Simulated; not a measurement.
# Hg2La2Cs2Se5, r2SCAN: a self-consistent calculation at fixed positions

Program: an electronic-structure code (development build), plane waves with its own PAW datasets. The cell is a crystal's, with a point defect. It was generated, and needn't be a real material.

## Input

Lengths are in Å, energies in eV and positions fractional. Keys for the starting density, mixing and convergence are left out.

```yaml
crystal:
  lattice:
    - [4.463828, 0.007782, -0.013597]
    - [2.218007, -8.010213, 0.036601]
    - [0.035243, 0.062943, -11.598617]
  atoms:
    - { symbol: Hg, position: [0.460641, 0.090248, 0.766812] }
    - { symbol: Hg, position: [0.516777, 0.905928, 0.240454] }
    - { symbol: La, position: [0.997923, 0.99375, 0.996155] }
    - { symbol: La, position: [0.979501, 0.011606, 0.493434] }
    - { symbol: Cs, position: [0.729597, 0.505108, 0.756557] }
    - { symbol: Cs, position: [0.219825, 0.502299, 0.259798] }
    - { symbol: Se, position: [0.339143, 0.247367, 0.94099] }
    - { symbol: Se, position: [0.616756, 0.75634, 0.433159] }
    - { symbol: Se, position: [0.607906, 0.73933, 0.064157] }
    - { symbol: Se, position: [0.437558, 0.233895, 0.551953] }
    - { symbol: Se, position: [0.028558, 0.872171, 0.756439] }
kpoints:
  mp_grid: { grid: [4, 3, 2], shift: [0.0, 0.5, 0.0] }
magnetization:
  spin_polarized: false
scf:
  occupations: { method: fermi_dirac }
  lower_state_search: "off"
hamiltonian:
  pseudopotentials: { kind: paw }
  xc: r2scan
total_charge: 1
basis:
  ecutwfc: 500
```

## Result

- Free energy: -78968.5944 eV per cell, -7178.9631 eV per atom (its zero depends on the PAW datasets)
- Energy extrapolated to zero smearing: -78968.5506 eV per cell
- Valence electrons: 159
- k-points at the start of the run: 14
- Spin: not polarised

Electrons near each atom are the smooth valence density's integral over a sphere (radii in Å: Hg 1.40, La 1.40, Cs 1.40, Se 1.40). The spheres may overlap, only waves up to 11 Å⁻¹ are summed, and the values aren't ionic charges.

| Atom | Electrons |
|---|---|
| Hg 1 | 18.64 |
| Hg 2 | 18.67 |
| La 3 | 8.07 |
| La 4 | 8.11 |
| Cs 5 | 6.67 |
| Cs 6 | 6.67 |
| Se 7 | 15.15 |
| Se 8 | 15.04 |
| Se 9 | 15.10 |
| Se 10 | 15.08 |
| Se 11 | 15.02 |

Long-wave Fourier components of the smooth valence density, as its integral over the cell times exp(-iG·r), in electrons:

| h k l | d, Å | Re | Im |
|---|---|---|---|
| 0 0 1 | 11.598 | 3.49 | 13.6 |
| 0 1 0 | 8.014 | 46.2 | 11.4 |
| 0 1 -1 | 6.627 | -30.2 | -9.74 |
| 0 1 1 | 6.560 | 31.0 | 12.1 |
| 0 0 2 | 5.799 | -3.81 | 6.39 |
| 0 1 -2 | 4.722 | -13.4 | -15.2 |
| 0 1 2 | 4.674 | -8.02 | -10.8 |
| 1 0 0 | 4.304 | -44.3 | -2.80 |
| 1 1 0 | 4.296 | -40.3 | 4.18 |
| 1 0 1 | 4.047 | 12.8 | 6.62 |
| 1 1 1 | 4.033 | -28.7 | 5.46 |
| 1 1 -1 | 4.025 | 18.9 | -17.4 |
| 1 0 -1 | 4.024 | -7.89 | -19.7 |
| 0 2 0 | 4.007 | -18.0 | 8.53 |

This state isn't known to be the ground state.
